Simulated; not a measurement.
# Cl2DyPd2, PBE +U: a self-consistent calculation at fixed positions

Program: an electronic-structure code (development build), plane waves with its own PAW datasets. The cell is a known structure type with other elements put in, at an estimated volume. It was generated, and needn't be a real material.

## Input

Lengths are in Å, energies in eV and positions fractional. Keys for the starting density, mixing and convergence are left out.

```yaml
crystal:
  lattice:
    - [0.0, 4.381859, 0.0]
    - [4.381859, 0.0, 0.0]
    - [2.19093, 2.19093, -5.272152]
  symmetry: { detect: false, time_reversal: true }
  atoms:
    - { symbol: Cl, position: [0.39, 0.39, 0.22] }
    - { symbol: Cl, position: [0.61, 0.61, 0.78] }
    - { symbol: Dy, position: [0.0, 0.0, 0.0] }
    - { symbol: Pd, position: [0.75, 0.25, 0.5] }
    - { symbol: Pd, position: [0.25, 0.75, 0.5] }
kpoints:
  mp_grid: { grid: [5, 5, 4], shift: [0.0, 0.0, 0.5] }
magnetization:
  spin_polarized: false
scf:
  occupations: { method: fermi_dirac, width: 0.0251 }
hamiltonian:
  pseudopotentials: { kind: paw }
  xc: pbe
  hubbard:
    projectors: all-electron-ortho-atomic
    sites: [{ species: Dy, l: f, u_eff: 7.45 }]
basis:
  ecutwfc: 420
```

## Result

- Free energy: -26706.2991 eV per cell, -5341.2598 eV per atom (its zero depends on the PAW datasets)
- Energy extrapolated to zero smearing: -26706.2990 eV per cell
- Valence electrons: 70
- k-points at the start of the run: 50
- Spin: not polarised

Electrons near each atom are the smooth valence density's integral over a sphere (radii in Å: Cl 1.28, Dy 1.40, Pd 1.40). The spheres may overlap, only waves up to 11 Å⁻¹ are summed, and the values aren't ionic charges.

| Atom | Electrons |
|---|---|
| Cl 1 | 6.30 |
| Cl 2 | 6.30 |
| Dy 3 | 17.83 |
| Pd 4 | 17.19 |
| Pd 5 | 17.19 |

Eigenvalues of the Hubbard occupation matrices (for one spin):

- Dy 3 4f: 0.00 0.00 1.00 1.00 1.00 1.00 1.00

Long-wave Fourier components of the smooth valence density, as its integral over the cell times exp(-iG·r), in electrons:

| h k l | d, Å | Re | Im |
|---|---|---|---|
| 0 0 1 | 5.272 | -12.4 | 0.00 |
| 0 1 1 | 4.046 | 7.80 | 0.00 |
| 1 0 1 | 4.046 | 7.79 | 0.00 |
| 0 1 0 | 4.046 | 7.80 | 0.00 |
| 1 0 0 | 4.046 | 7.79 | 0.00 |
| 1 -1 0 | 3.098 | -3.67 | 0.00 |
| 1 1 1 | 3.098 | -3.67 | 0.00 |
| 0 1 2 | 2.742 | 14.8 | 0.00 |
| 1 0 2 | 2.742 | 14.8 | 0.00 |
| 0 1 -1 | 2.742 | 14.8 | 0.00 |
| 1 0 -1 | 2.742 | 14.8 | 0.00 |
| 1 1 2 | 2.671 | 34.1 | 0.00 |
| 1 -1 1 | 2.671 | 34.1 | 0.00 |
| 1 -1 -1 | 2.671 | 34.1 | 0.00 |

This state isn't known to be the ground state.
